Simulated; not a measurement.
# O7SrSc2Li2, PBE: a self-consistent calculation at fixed positions

Program: an electronic-structure code (development build), plane waves with its own PAW datasets. The cell is a known structure type with other elements put in, then strained and with its atoms displaced. It was generated, and needn't be a real material.

## Input

Lengths are in Å, energies in eV and positions fractional. Keys for the starting density, mixing and convergence are left out.

```yaml
crystal:
  lattice:
    - [-2.907804, 2.923157, -0.017101]
    - [2.975945, 0.013064, 9.483985]
    - [2.922663, 2.937997, 0.020611]
  atoms:
    - { symbol: O, position: [0.277227, 0.569342, 0.715421] }
    - { symbol: O, position: [0.704777, 0.430851, 0.303776] }
    - { symbol: Sr, position: [0.998419, 0.003425, 0.016394] }
    - { symbol: O, position: [0.499202, 0.000478, 0.487582] }
    - { symbol: Sc, position: [0.391464, 0.770934, 0.627285] }
    - { symbol: Sc, position: [0.617816, 0.232944, 0.381887] }
    - { symbol: Li, position: [0.237066, 0.504294, 0.257756] }
    - { symbol: Li, position: [0.755386, 0.498546, 0.725921] }
    - { symbol: O, position: [0.096937, 0.210379, 0.413126] }
    - { symbol: O, position: [0.394709, 0.786527, 0.093021] }
    - { symbol: O, position: [0.905411, 0.783559, 0.614107] }
    - { symbol: O, position: [0.60327, 0.220652, 0.90207] }
kpoints:
  mp_grid: { grid: [5, 2, 5], shift: [0.5, 0.0, 0.5] }
magnetization:
  spin_polarized: false
scf:
  occupations: { method: fermi_dirac }
  lower_state_search: "off"
hamiltonian:
  pseudopotentials: { kind: paw }
  xc: pbe
basis:
  ecutwfc: 420
```

## Result

- Free energy: -12204.5199 eV per cell, -1017.0433 eV per atom (its zero depends on the PAW datasets)
- Energy extrapolated to zero smearing: -12204.2845 eV per cell
- Valence electrons: 80
- k-points at the start of the run: 26
- Spin: not polarised

Electrons near each atom are the smooth valence density's integral over a sphere (radii in Å: O 0.95, Sr 1.40, Sc 1.40, Li 1.40). The spheres may overlap, only waves up to 11 Å⁻¹ are summed, and the values aren't ionic charges.

| Atom | Electrons |
|---|---|
| O 1 | 5.57 |
| O 2 | 5.59 |
| Sr 3 | 7.94 |
| O 4 | 5.51 |
| Sc 5 | 10.44 |
| Sc 6 | 10.45 |
| Li 7 | 2.82 |
| Li 8 | 2.90 |
| O 9 | 5.54 |
| O 10 | 5.54 |
| O 11 | 5.53 |
| O 12 | 5.53 |

Long-wave Fourier components of the smooth valence density, as its integral over the cell times exp(-iG·r), in electrons:

| h k l | d, Å | Re | Im |
|---|---|---|---|
| 0 1 0 | 9.464 | 6.14 | -0.19 |
| 0 2 0 | 4.732 | -12.1 | 0.05 |
| 0 1 1 | 4.056 | -12.6 | -0.07 |
| 0 0 1 | 4.040 | -13.2 | 0.27 |
| 1 -1 0 | 4.035 | -13.2 | -0.22 |
| 1 0 0 | 4.022 | -12.5 | 0.13 |
| 0 2 1 | 3.480 | 12.2 | -1.96 |
| 1 -2 0 | 3.465 | 14.9 | 1.02 |
| 0 1 -1 | 3.448 | 15.8 | 1.89 |
| 1 1 0 | 3.438 | 14.8 | -0.18 |
| 0 3 0 | 3.155 | -12.6 | -0.06 |
| 1 0 1 | 2.930 | 8.98 | -0.46 |
| 1 -1 -1 | 2.915 | 8.98 | 0.92 |
| 0 3 1 | 2.809 | 4.26 | -1.06 |

This state isn't known to be the ground state.
